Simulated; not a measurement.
# Bi2S2, PBE0: a self-consistent calculation at fixed positions

Program: an electronic-structure code (development build), plane waves with its own PAW datasets. The cell is a known structure type with other elements put in, at an estimated volume. It was generated, and needn't be a real material.

## Input

Lengths are in Å, energies in eV and positions fractional. Keys for the starting density, mixing and convergence are left out.

```yaml
crystal:
  lattice:
    - [3.030273, 2.873486, 0.0]
    - [3.030273, -2.873486, 0.0]
    - [1.04292, 0.0, -16.801357]
  atoms:
    - { symbol: Bi, position: [0.7213, 0.7213, 0.59435] }
    - { symbol: Bi, position: [0.2787, 0.2787, 0.40565] }
    - { symbol: S, position: [0.2379, 0.2379, 0.5655] }
    - { symbol: S, position: [0.7621, 0.7621, 0.4345] }
kpoints:
  mp_grid: { grid: [3, 3, 1], shift: [0, 0, 0] }
magnetization:
  spin_polarized: false
scf:
  occupations: { method: fermi_dirac, width: 0.0158 }
hamiltonian:
  pseudopotentials: { kind: paw }
  xc: pbe0
basis:
  ecutwfc: 420
```

## Result

The hybrid ran on the mesh above. Its free energy and density were then corrected to a 4×4×1 mesh, by adding the change that a PBE run showed between the two meshes.

- Free energy: -26599.1401 eV per cell, -6649.7850 eV per atom (its zero depends on the PAW datasets)
- Valence electrons: 42
- k-points at the start of the run: 4
- Spin: not polarised

Electrons near each atom are the smooth valence density's integral over a sphere (radii in Å: Bi 1.40, S 1.32). The spheres may overlap, only waves up to 11 Å⁻¹ are summed, and the values aren't ionic charges.

| Atom | Electrons |
|---|---|
| Bi 1 | 12.61 |
| Bi 2 | 12.61 |
| S 3 | 5.20 |
| S 4 | 5.20 |

Long-wave Fourier components of the smooth valence density, as its integral over the cell times exp(-iG·r), in electrons:

| h k l | d, Å | Re | Im |
|---|---|---|---|
| 0 0 1 | 16.801 | -35.0 | 0.00 |
| 0 0 2 | 8.401 | 17.6 | 0.00 |
| 0 0 3 | 5.601 | 1.81 | 0.00 |
| 0 0 4 | 4.200 | -15.5 | 0.00 |
| 0 1 0 | 4.166 | -3.08 | 0.00 |
| 1 0 0 | 4.166 | -3.08 | 0.00 |
| 0 1 1 | 4.085 | -5.56 | 0.00 |
| 1 0 1 | 4.085 | -5.56 | 0.00 |
| 0 1 -1 | 4.004 | 10.4 | 0.00 |
| 1 0 -1 | 4.004 | 10.4 | 0.00 |
| 0 1 2 | 3.798 | 11.4 | 0.00 |
| 1 0 2 | 3.798 | 11.4 | 0.00 |
| 0 1 -2 | 3.671 | -13.0 | 0.00 |
| 1 0 -2 | 3.671 | -13.0 | 0.00 |

This state isn't known to be the ground state.
